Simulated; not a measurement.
# Rb2O6N3, a composed functional: a self-consistent calculation at fixed positions

Program: an electronic-structure code (development build), plane waves with its own PAW datasets. The cell is a crystal's, with a point defect. It was generated, and needn't be a real material.

## Input

Lengths are in Å, energies in eV and positions fractional. Keys for the starting density, mixing and convergence are left out.

```yaml
crystal:
  lattice:
    - [5.786041, 0.088374, -0.068648]
    - [0.080795, 5.389901, -0.033468]
    - [-0.058122, -0.030994, 5.077295]
  atoms:
    - { symbol: Rb, position: [0.942616, 0.525182, 0.594178] }
    - { symbol: Rb, position: [0.465049, 0.006012, 0.392634] }
    - { symbol: O, position: [0.034088, 0.980266, 0.289489] }
    - { symbol: O, position: [0.493301, 0.526362, 0.755779] }
    - { symbol: O, position: [0.20869, 0.009303, 0.874009] }
    - { symbol: O, position: [0.825278, 0.013363, 0.876909] }
    - { symbol: O, position: [0.693103, 0.496005, 0.123758] }
    - { symbol: O, position: [0.309199, 0.479213, 0.105987] }
    - { symbol: "N", position: [0.031109, 0.020948, 0.018627] }
    - { symbol: "N", position: [0.465433, 0.49057, 0.014143] }
    - { symbol: "N", position: [0.385919, 0.31869, 0.879755] }
kpoints:
  mp_grid: { grid: [3, 4, 4], shift: [0.0, 0.5, 0.0] }
magnetization:
  spin_polarized: false
scf:
  occupations: { method: fermi_dirac }
  lower_state_search: "off"
hamiltonian:
  pseudopotentials: { kind: paw }
  xc:
    exchange: { pbe: { weight: 1.0, kappa: 1.156, mu: 0.2193 } }
    correlation: pbe
basis:
  ecutwfc: 420
```

## Result

- Free energy: -11086.9930 eV per cell, -1007.9085 eV per atom (its zero depends on the PAW datasets)
- Energy extrapolated to zero smearing: -11086.9138 eV per cell
- Valence electrons: 69
- k-points at the start of the run: 24
- Spin: not polarised

Electrons near each atom are the smooth valence density's integral over a sphere (radii in Å: Rb 1.40, O 0.95, N 1.02). The spheres may overlap, only waves up to 11 Å⁻¹ are summed, and the values aren't ionic charges.

| Atom | Electrons |
|---|---|
| Rb 1 | 7.48 |
| Rb 2 | 7.50 |
| O 3 | 5.72 |
| O 4 | 6.00 |
| O 5 | 5.93 |
| O 6 | 5.72 |
| O 7 | 5.74 |
| O 8 | 6.76 |
| N 9 | 5.91 |
| N 10 | 7.97 |
| N 11 | 5.85 |

Long-wave Fourier components of the smooth valence density, as its integral over the cell times exp(-iG·r), in electrons:

| h k l | d, Å | Re | Im |
|---|---|---|---|
| 1 0 0 | 5.783 | -3.57 | -5.19 |
| 0 1 0 | 5.388 | -1.48 | -3.98 |
| 0 0 1 | 5.076 | 15.3 | 2.22 |
| 1 1 0 | 4.003 | 11.7 | -0.24 |
| 1 -1 0 | 3.884 | 17.6 | -6.64 |
| 1 0 -1 | 3.859 | -3.56 | -3.22 |
| 1 0 1 | 3.772 | -3.91 | -4.74 |
| 0 1 -1 | 3.716 | -4.24 | -1.46 |
| 0 1 1 | 3.673 | -1.13 | -8.28 |
| 1 1 -1 | 3.181 | 17.6 | 4.30 |
| 1 1 1 | 3.106 | 13.4 | 3.23 |
| 1 -1 -1 | 3.095 | 19.9 | 0.22 |
| 1 -1 1 | 3.074 | 17.0 | 4.22 |
| 2 0 0 | 2.892 | 7.44 | 7.46 |

This state isn't known to be the ground state.
